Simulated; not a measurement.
# Tl4Ga4Se8, PBE: a self-consistent calculation at fixed positions

Program: an electronic-structure code (development build), plane waves with its own PAW datasets. The cell is a slab in vacuum. It was generated, and needn't be a real material.

## Input

Lengths are in Å, energies in eV and positions fractional. Keys for the starting density, mixing and convergence are left out.

```yaml
crystal:
  lattice:
    - [6.233694, 0.0, 0.0]
    - [1.481216, -6.107186, 0.0]
    - [0.0, 0.0, 22.463992]
  atoms:
    - { symbol: Tl, position: [0.703422, 0.727627, 0.15994] }
    - { symbol: Tl, position: [0.336825, 0.322542, 0.374917] }
    - { symbol: Tl, position: [0.918027, 0.938664, 0.049956] }
    - { symbol: Tl, position: [0.490652, 0.534014, 0.278551] }
    - { symbol: Ga, position: [0.19427, 0.284484, 0.151245] }
    - { symbol: Ga, position: [0.834471, 0.853092, 0.369436] }
    - { symbol: Ga, position: [0.385833, 0.41445, 0.056645] }
    - { symbol: Ga, position: [0.014867, 0.054953, 0.274082] }
    - { symbol: Se, position: [0.410475, 0.744006, 0.03276] }
    - { symbol: Se, position: [0.076314, 0.377268, 0.254763] }
    - { symbol: Se, position: [0.050223, 0.370868, 0.069335] }
    - { symbol: Se, position: [0.694813, 0.970371, 0.282095] }
    - { symbol: Se, position: [0.175427, 0.871977, 0.173876] }
    - { symbol: Se, position: [0.786345, 0.52683, 0.40093] }
    - { symbol: Se, position: [0.571139, 0.283809, 0.135025] }
    - { symbol: Se, position: [0.154307, 0.898666, 0.347612] }
kpoints:
  mp_grid: { grid: [3, 3, 1], shift: [0.0, 0.5, 0.0] }
magnetization:
  spin_polarized: false
scf:
  occupations: { method: fermi_dirac }
  lower_state_search: "off"
hamiltonian:
  pseudopotentials: { kind: paw }
  xc: pbe
basis:
  ecutwfc: 420
```

## Result

- Free energy: -104661.9364 eV per cell, -6541.3710 eV per atom (its zero depends on the PAW datasets)
- Energy extrapolated to zero smearing: -104661.9327 eV per cell
- Valence electrons: 232
- k-points at the start of the run: 5
- Spin: not polarised

Electrons near each atom are the smooth valence density's integral over a sphere (radii in Å: Tl 1.40, Ga 1.40, Se 1.40). The spheres may overlap, only waves up to 11 Å⁻¹ are summed, and the values aren't ionic charges.

| Atom | Electrons |
|---|---|
| Tl 1 | 11.21 |
| Tl 2 | 11.20 |
| Tl 3 | 11.20 |
| Tl 4 | 11.23 |
| Ga 5 | 12.53 |
| Ga 6 | 12.62 |
| Ga 7 | 12.73 |
| Ga 8 | 13.06 |
| Se 9 | 15.09 |
| Se 10 | 15.21 |
| Se 11 | 15.46 |
| Se 12 | 15.35 |
| Se 13 | 14.98 |
| Se 14 | 14.99 |
| Se 15 | 15.24 |
| Se 16 | 15.62 |

Long-wave Fourier components of the smooth valence density, as the integral over the cell of the density times exp(-iG·r), in electrons:

| h k l | d, Å | Re | Im |
|---|---|---|---|
| 0 0 1 | 22.464 | 38.6 | -163 |
| 0 0 2 | 11.232 | -30.9 | -15.4 |
| 0 0 3 | 7.488 | 35.7 | -40.2 |
| 0 1 0 | 6.107 | -3.83 | -0.29 |
| 1 0 0 | 6.058 | 16.8 | -13.5 |
| 0 1 1 | 5.893 | -12.0 | -14.1 |
| 0 1 -1 | 5.893 | -3.21 | -3.17 |
| 1 0 1 | 5.849 | -17.5 | -40.7 |
| 1 0 -1 | 5.849 | -3.33 | -5.95 |
| 0 0 4 | 5.616 | -24.9 | -41.0 |
| 0 1 2 | 5.365 | -42.1 | 17.5 |
| 0 1 -2 | 5.365 | -2.30 | -4.17 |
| 1 0 2 | 5.332 | -35.3 | 8.71 |
| 1 0 -2 | 5.332 | 5.99 | -12.6 |

This state isn't known to be the ground state.
